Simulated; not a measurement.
# BSiTe3, a composed functional: a self-consistent calculation at fixed positions

Program: an electronic-structure code (development build), plane waves with its own PAW datasets. The cell is a known structure type with other elements put in, at an estimated volume. It was generated, and needn't be a real material.

## Input

Lengths are in Å, energies in eV and positions fractional. Keys for the starting density, mixing and convergence are left out.

```yaml
crystal:
  lattice:
    - [3.341141, 5.787024, 0.0]
    - [-3.341141, 5.787024, 0.0]
    - [0.0, 0.0, 6.738275]
  atoms:
    - { symbol: B, position: [0.3333, 0.3334, 0.4999] }
    - { symbol: Si, position: [0.0, 0.0, 0.3382] }
    - { symbol: Te, position: [0.0, 0.6601, 0.23403] }
    - { symbol: Te, position: [0.3399, 0.0, 0.23403] }
    - { symbol: Te, position: [0.6601, 0.3399, 0.23403] }
kpoints:
  mp_grid: { grid: [3, 3, 3], shift: [0.0, 0.0, 0.0] }
magnetization:
  spin_polarized: false
scf:
  occupations: { method: gaussian, width: 0.0643 }
  lower_state_search: "off"
hamiltonian:
  pseudopotentials: { kind: paw }
  xc: { exchange: r2scan, correlation: pbesol }
basis:
  ecutwfc: 500
```

## Result

- Free energy: -21805.8049 eV per cell, -4361.1610 eV per atom (its zero depends on the PAW datasets)
- Energy extrapolated to zero smearing: -21805.7918 eV per cell
- Valence electrons: 55
- k-points at the start of the run: 14
- Spin: not polarised

Electrons near each atom are the smooth valence density's integral over a sphere (radii in Å: B 1.15, Si 1.40, Te 1.40). The spheres may overlap, only waves up to 11 Å⁻¹ are summed, and the values aren't ionic charges.

| Atom | Electrons |
|---|---|
| B 1 | 1.95 |
| Si 2 | 3.52 |
| Te 3 | 14.08 |
| Te 4 | 14.08 |
| Te 5 | 14.08 |

Long-wave Fourier components of the smooth valence density, as its integral over the cell times exp(-iG·r), in electrons:

| h k l | d, Å | Re | Im |
|---|---|---|---|
| 0 0 1 | 6.738 | 0.17 | -44.7 |
| 0 1 0 | 5.787 | 0.56 | -2.01 |
| 1 0 0 | 5.787 | 0.56 | -2.01 |
| 1 1 0 | 5.787 | 0.56 | 2.01 |
| 0 1 1 | 4.390 | -0.05 | 0.64 |
| 0 1 -1 | 4.390 | -0.16 | 2.65 |
| 1 0 1 | 4.390 | -0.05 | 0.64 |
| 1 0 -1 | 4.390 | -0.16 | 2.65 |
| 1 1 1 | 4.390 | -0.16 | -2.65 |
| 1 1 -1 | 4.390 | -0.05 | -0.64 |
| 0 0 2 | 3.369 | -29.5 | -4.87 |
| 1 -1 0 | 3.341 | -12.6 | -26.6 |
| 1 2 0 | 3.341 | -12.6 | -26.6 |
| 2 1 0 | 3.341 | -12.6 | 26.6 |

This state isn't known to be the ground state.
